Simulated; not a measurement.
# Mn2Se2, PBE: a self-consistent calculation at fixed positions

Program: an electronic-structure code (development build), plane waves with its own PAW datasets. The cell is a known structure type with other elements put in, at an estimated volume, with no exact symmetry. It was generated, and needn't be a real material.

## Input

Lengths are in Å, energies in eV and positions fractional. Keys for the starting density, mixing and convergence are left out.

```yaml
crystal:
  lattice:
    - [-2.792818, 5.397437, 2.590422]
    - [2.934841, 0.039678, 2.653088]
    - [2.937409, 2.752458, 0.037111]
  atoms:
    - { symbol: Mn, position: [0.984069, 0.960312, 0.048817], spin: 3.15, spin_axis: [0.0, 0.0, 1.0] }
    - { symbol: Mn, position: [0.491052, 0.489027, 0.98596], spin: 3.15, spin_axis: [1.0, 0.0, 0.0] }
    - { symbol: Se, position: [0.239209, 0.751868, 0.517433] }
    - { symbol: Se, position: [0.738372, 0.247545, 0.532842] }
kpoints:
  mp_grid: { grid: [3, 6, 6], shift: [0.5, 0.0, 0.0] }
magnetization:
  noncollinear: true
  spin_orbit: false
scf:
  occupations: { method: cold, width: 0.1704 }
hamiltonian:
  pseudopotentials: { kind: paw }
  xc: pbe
basis:
  ecutwfc: 420
```

## Result

The moments were held by a constraint that the input above leaves out: spin_locking {"lock_directions": true}.

- Free energy: -18737.0728 eV per cell, -4684.2682 eV per atom (its zero depends on the PAW datasets)
- Energy extrapolated to zero smearing: -18737.0744 eV per cell
- Valence electrons: 62
- k-points at the start of the run: 56
- Spin: spinor wavefunctions
- Total spin moment of the cell: about (4.8, 0.0, 4.8) μB

Electrons near each atom are the smooth valence density's integral over a sphere (radii in Å: Mn 1.40, Se 1.40). The spheres may overlap, only waves up to 11 Å⁻¹ are summed, and the values aren't ionic charges. The spin moments are the program's own, under a smooth weight round each atom that overlaps its neighbours', so an atom can show some of a neighbour's spin and they needn't add up to the total.

| Atom | Electrons | Spin moment (x, y, z), μB |
|---|---|---|
| Mn 1 | 13.92 | 0.02, 0.00, 3.98 |
| Mn 2 | 13.93 | 3.98, 0.00, 0.01 |
| Se 3 | 15.12 | 0.09, 0.00, 0.08 |
| Se 4 | 15.14 | 0.08, 0.00, 0.09 |

Long-wave Fourier components of the smooth valence density, as its integral over the cell times exp(-iG·r), in electrons:

| h k l | d, Å | Re | Im |
|---|---|---|---|
| 1 0 0 | 6.223 | -0.12 | 0.57 |
| 0 1 1 | 3.492 | 0.95 | -2.52 |
| 1 0 1 | 3.295 | -1.18 | -3.70 |
| 1 1 1 | 3.216 | -1.53 | 4.72 |
| 0 1 0 | 3.207 | 0.00 | 1.91 |
| 0 0 1 | 3.159 | -1.55 | 1.28 |
| 1 -1 0 | 3.158 | -1.38 | -3.29 |
| 2 0 0 | 3.111 | -1.32 | 0.15 |
| 1 -1 -1 | 2.899 | 40.8 | 5.34 |
| 2 0 1 | 2.715 | 39.4 | 0.56 |
| 1 1 0 | 2.618 | 37.9 | 5.85 |
| 2 -1 0 | 2.540 | -0.16 | -0.90 |
| 1 0 -1 | 2.500 | 0.20 | 4.17 |
| 2 1 1 | 2.476 | -0.33 | -1.13 |
